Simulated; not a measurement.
# KF3V, r2SCAN: a self-consistent calculation at fixed positions

Program: an electronic-structure code (development build), plane waves with its own PAW datasets. The cell is a known structure type with other elements put in, then strained and with its atoms displaced. It was generated, and needn't be a real material.

## Input

Lengths are in Å, energies in eV and positions fractional. Keys for the starting density, mixing and convergence are left out.

```yaml
crystal:
  lattice:
    - [4.074819, 0.091743, -0.117072]
    - [0.091743, 4.156234, 0.028962]
    - [-0.117072, 0.028962, 4.137938]
  atoms:
    - { symbol: K, position: [0.009216, 0.968983, 0.988339] }
    - { symbol: F, position: [0.488928, 0.483721, 0.970164] }
    - { symbol: F, position: [0.934846, 0.510417, 0.502159] }
    - { symbol: F, position: [0.55713, 0.004695, 0.51937] }
    - { symbol: V, position: [0.474635, 0.543161, 0.446855] }
kpoints:
  mp_grid: { grid: [5, 4, 4], shift: [0.5, 0.5, 0.5] }
magnetization:
  spin_polarized: false
scf:
  occupations: { method: fermi_dirac }
  lower_state_search: "off"
hamiltonian:
  pseudopotentials: { kind: paw }
  xc: r2scan
basis:
  ecutwfc: 500
```

## Result

- Free energy: -6892.4060 eV per cell, -1378.4812 eV per atom (its zero depends on the PAW datasets)
- Energy extrapolated to zero smearing: -6892.2736 eV per cell
- Valence electrons: 43
- k-points at the start of the run: 40
- Spin: not polarised

Electrons near each atom are the smooth valence density's integral over a sphere (radii in Å: K 1.40, F 0.96, V 1.40). The spheres may overlap, only waves up to 11 Å⁻¹ are summed, and the values aren't ionic charges.

| Atom | Electrons |
|---|---|
| K 1 | 7.85 |
| F 2 | 6.75 |
| F 3 | 6.78 |
| F 4 | 6.75 |
| V 5 | 12.48 |

Long-wave Fourier components of the smooth valence density, as its integral over the cell times exp(-iG·r), in electrons:

| h k l | d, Å | Re | Im |
|---|---|---|---|
| 0 1 0 | 4.153 | -9.52 | 3.52 |
| 0 0 1 | 4.133 | -9.37 | -0.79 |
| 1 0 0 | 4.067 | -9.79 | 2.29 |
| 1 0 -1 | 2.986 | 8.07 | -5.04 |
| 1 1 0 | 2.974 | 8.41 | 0.91 |
| 0 1 1 | 2.953 | 7.87 | 0.66 |
| 0 1 -1 | 2.906 | 6.13 | -4.40 |
| 1 -1 0 | 2.842 | 7.42 | 1.28 |
| 1 0 1 | 2.819 | 6.44 | -2.01 |
| 1 1 -1 | 2.450 | 11.6 | 3.75 |
| 1 -1 -1 | 2.400 | 10.2 | -1.74 |
| 1 1 1 | 2.379 | 9.99 | 0.14 |
| 1 -1 1 | 2.288 | 11.5 | -4.57 |
| 0 2 0 | 2.076 | 20.4 | -1.88 |

This state isn't known to be the ground state.
